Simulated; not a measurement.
# H4Ba2Ga4, PBEsol: a self-consistent calculation at fixed positions

Program: an electronic-structure code (development build), plane waves with its own PAW datasets. The cell is strained, with displaced atoms. It was generated, and needn't be a real material.

## Input

Lengths are in Å, energies in eV and positions fractional. Keys for the starting density, mixing and convergence are left out.

```yaml
crystal:
  lattice:
    - [2.020926, 4.059441, -4.990102]
    - [-2.156258, 3.905643, -0.185668]
    - [2.223987, 3.712815, 4.80647]
  atoms:
    - { symbol: H, position: [0.108059, 0.320441, 0.235818] }
    - { symbol: H, position: [0.60625, 0.330398, 0.732159] }
    - { symbol: H, position: [0.393453, 0.662247, 0.271164] }
    - { symbol: H, position: [0.900929, 0.662495, 0.77812] }
    - { symbol: Ba, position: [0.001427, 0.979752, 0.012836] }
    - { symbol: Ba, position: [0.505603, 0.009291, 0.494828] }
    - { symbol: Ga, position: [0.424679, 0.354642, 0.905397] }
    - { symbol: Ga, position: [0.935935, 0.330971, 0.384929] }
    - { symbol: Ga, position: [0.070097, 0.678056, 0.593627] }
    - { symbol: Ga, position: [0.557322, 0.669305, 0.091254] }
kpoints:
  mp_grid: { grid: [3, 5, 3], shift: [0.0, 0.5, 0.0] }
magnetization:
  spin_polarized: false
scf:
  occupations: { method: cold, width: 0.0196 }
  lower_state_search: "off"
hamiltonian:
  pseudopotentials: { kind: paw }
  xc: pbesol
basis:
  ecutwfc: 420
```

## Result

- Free energy: -26765.0956 eV per cell, -2676.5096 eV per atom (its zero depends on the PAW datasets)
- Energy extrapolated to zero smearing: -26765.0955 eV per cell
- Valence electrons: 76
- k-points at the start of the run: 23
- Spin: not polarised

Electrons near each atom are the smooth valence density's integral over a sphere (radii in Å: H 0.66, Ba 1.40, Ga 1.40). The spheres may overlap, only waves up to 11 Å⁻¹ are summed, and the values aren't ionic charges.

| Atom | Electrons |
|---|---|
| H 1 | 0.70 |
| H 2 | 0.65 |
| H 3 | 0.67 |
| H 4 | 0.65 |
| Ba 5 | 7.42 |
| Ba 6 | 7.41 |
| Ga 7 | 12.24 |
| Ga 8 | 12.33 |
| Ga 9 | 12.21 |
| Ga 10 | 12.27 |

Long-wave Fourier components of the smooth valence density, as its integral over the cell times exp(-iG·r), in electrons:

| h k l | d, Å | Re | Im |
|---|---|---|---|
| 0 0 1 | 5.944 | 1.00 | -1.86 |
| 1 0 0 | 5.927 | 0.02 | -1.45 |
| 1 0 -1 | 4.886 | -28.4 | 0.92 |
| 1 1 0 | 4.179 | 2.27 | 1.16 |
| 0 1 1 | 3.927 | -3.58 | 0.23 |
| 1 1 1 | 3.889 | -11.5 | -0.28 |
| 0 1 0 | 3.757 | -12.4 | 1.38 |
| 1 0 1 | 3.736 | -12.5 | -1.58 |
| 2 1 0 | 3.153 | 15.8 | -0.38 |
| 1 1 -1 | 3.087 | 32.5 | -1.46 |
| 1 0 -2 | 2.989 | -1.99 | -1.42 |
| 2 0 -1 | 2.983 | -0.24 | 4.23 |
| 0 0 2 | 2.972 | 15.6 | 0.60 |
| 2 0 0 | 2.964 | 31.4 | 0.63 |

This state isn't known to be the ground state.
